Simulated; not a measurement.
# Au2Tl2Cl8Br, a composed functional: a self-consistent calculation at fixed positions

Program: an electronic-structure code (development build), plane waves with its own PAW datasets. The cell is a crystal's, with a point defect. It was generated, and needn't be a real material.

## Input

Lengths are in Å, energies in eV and positions fractional. Keys for the starting density, mixing and convergence are left out.

```yaml
crystal:
  lattice:
    - [-0.010489, 6.018248, -0.048114]
    - [6.43288, -3.020196, 0.011084]
    - [2.139523, 0.074539, -9.72712]
  atoms:
    - { symbol: Au, position: [0.015917, 0.535106, 0.514534] }
    - { symbol: Au, position: [0.515635, 0.526295, 0.992055] }
    - { symbol: Tl, position: [0.221791, 0.018308, 0.727908] }
    - { symbol: Tl, position: [0.748535, 0.954373, 0.26097] }
    - { symbol: Cl, position: [0.801143, 0.125501, 0.540995] }
    - { symbol: Cl, position: [0.673165, 0.840447, 0.944342] }
    - { symbol: Cl, position: [0.218105, 0.88822, 0.416982] }
    - { symbol: Cl, position: [0.338578, 0.129172, 0.056932] }
    - { symbol: Cl, position: [0.739388, 0.56022, 0.633606] }
    - { symbol: Cl, position: [0.173067, 0.464862, 0.858517] }
    - { symbol: Cl, position: [0.305361, 0.464966, 0.339347] }
    - { symbol: Cl, position: [0.828612, 0.523858, 0.12692] }
    - { symbol: Br, position: [0.322147, 0.735399, 0.098399] }
kpoints:
  mp_grid: { grid: [4, 3, 2], shift: [0.5, 0.5, 0.5] }
magnetization:
  spin_polarized: false
scf:
  occupations: { method: fermi_dirac }
  lower_state_search: "off"
hamiltonian:
  pseudopotentials: { kind: paw }
  xc: { exchange: r2scan, correlation: pbesol }
basis:
  ecutwfc: 500
```

## Result

- Free energy: -60794.6855 eV per cell, -4676.5143 eV per atom (its zero depends on the PAW datasets)
- Energy extrapolated to zero smearing: -60794.5976 eV per cell
- Valence electrons: 127
- k-points at the start of the run: 12
- Spin: not polarised

Electrons near each atom are the smooth valence density's integral over a sphere (radii in Å: Au 1.40, Tl 1.40, Cl 1.28, Br 1.40). The spheres may overlap, only waves up to 11 Å⁻¹ are summed, and the values aren't ionic charges.

| Atom | Electrons |
|---|---|
| Au 1 | 17.90 |
| Au 2 | 18.31 |
| Tl 3 | 11.06 |
| Tl 4 | 11.11 |
| Cl 5 | 6.15 |
| Cl 6 | 6.74 |
| Cl 7 | 6.26 |
| Cl 8 | 6.20 |
| Cl 9 | 6.39 |
| Cl 10 | 6.22 |
| Cl 11 | 6.15 |
| Cl 12 | 6.24 |
| Br 13 | 6.15 |

Long-wave Fourier components of the smooth valence density, as its integral over the cell times exp(-iG·r), in electrons:

| h k l | d, Å | Re | Im |
|---|---|---|---|
| 0 0 1 | 9.722 | 3.83 | -3.23 |
| 0 1 0 | 6.275 | -19.2 | 14.5 |
| 0 1 1 | 5.885 | 0.62 | 1.12 |
| 1 -1 0 | 5.441 | 2.42 | 1.28 |
| 1 0 0 | 5.412 | -0.22 | -4.33 |
| 1 0 1 | 4.962 | -27.2 | 4.41 |
| 1 -1 -1 | 4.917 | 16.6 | 2.61 |
| 0 0 2 | 4.861 | 24.4 | -5.86 |
| 0 1 -1 | 4.817 | -9.59 | 6.03 |
| 1 -1 1 | 4.595 | 41.7 | 7.13 |
| 1 0 -1 | 4.525 | -42.7 | -5.69 |
| 0 1 2 | 4.323 | -33.7 | 6.33 |
| 1 0 2 | 3.828 | 6.75 | -1.29 |
| 1 -1 -2 | 3.777 | 11.0 | -8.33 |

This state isn't known to be the ground state.
